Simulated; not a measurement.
# Nd2Sn4, PBE: a self-consistent calculation at fixed positions

Program: an electronic-structure code (development build), plane waves with its own PAW datasets. The cell is a known structure type with other elements put in, then strained and with its atoms displaced. It was generated, and needn't be a real material.

## Input

Lengths are in Å, energies in eV and positions fractional. Keys for the starting density, mixing and convergence are left out.

```yaml
crystal:
  lattice:
    - [4.420468, 0.060052, 0.015454]
    - [2.092151, -8.710146, -0.044696]
    - [-0.014926, -0.025749, -4.327121]
  atoms:
    - { symbol: Nd, position: [0.110498, 0.776287, 0.75963] }
    - { symbol: Nd, position: [0.896424, 0.215953, 0.269399] }
    - { symbol: Sn, position: [0.743482, 0.512873, 0.752479] }
    - { symbol: Sn, position: [0.245828, 0.502344, 0.256359] }
    - { symbol: Sn, position: [0.464792, 0.103017, 0.731134] }
    - { symbol: Sn, position: [0.50378, 0.90365, 0.257227] }
kpoints:
  mp_grid: { grid: [4, 2, 4], shift: [0.5, 0.0, 0.5] }
magnetization:
  spin_polarized: false
scf:
  occupations: { method: fermi_dirac }
  lower_state_search: "off"
hamiltonian:
  pseudopotentials: { kind: paw }
  xc: pbe
basis:
  ecutwfc: 420
```

## Result

- Free energy: -38758.6480 eV per cell, -6459.7747 eV per atom (its zero depends on the PAW datasets)
- Energy extrapolated to zero smearing: -38758.0324 eV per cell
- Valence electrons: 84
- k-points at the start of the run: 16
- Spin: not polarised

Electrons near each atom are the smooth valence density's integral over a sphere (radii in Å: Nd 1.40, Sn 1.40). The spheres may overlap, only waves up to 11 Å⁻¹ are summed, and the values aren't ionic charges.

| Atom | Electrons |
|---|---|
| Nd 1 | 11.55 |
| Nd 2 | 11.52 |
| Sn 3 | 12.28 |
| Sn 4 | 12.28 |
| Sn 5 | 12.38 |
| Sn 6 | 12.38 |

Long-wave Fourier components of the smooth valence density, as the integral over the cell of the density times exp(-iG·r), in electrons:

| h k l | d, Å | Re | Im |
|---|---|---|---|
| 0 1 0 | 8.737 | -0.16 | 0.92 |
| 0 2 0 | 4.369 | 9.97 | -3.16 |
| 0 0 1 | 4.327 | -2.57 | 0.01 |
| 1 0 0 | 4.312 | -6.29 | -2.40 |
| 1 1 0 | 4.257 | -4.69 | -1.36 |
| 0 1 1 | 3.896 | -6.99 | 1.33 |
| 0 1 -1 | 3.859 | 4.50 | 2.67 |
| 1 -1 0 | 3.567 | -20.1 | -1.22 |
| 1 2 0 | 3.476 | -14.3 | -0.73 |
| 0 2 1 | 3.092 | 11.8 | 0.01 |
| 1 0 -1 | 3.069 | 7.35 | 0.38 |
| 0 2 -1 | 3.056 | -12.2 | 2.10 |
| 1 1 -1 | 3.040 | 0.85 | 0.93 |
| 1 0 1 | 3.040 | -5.37 | -0.54 |

This state isn't known to be the ground state. Spin polarisation was switched off, and a magnetic state may lie much lower.
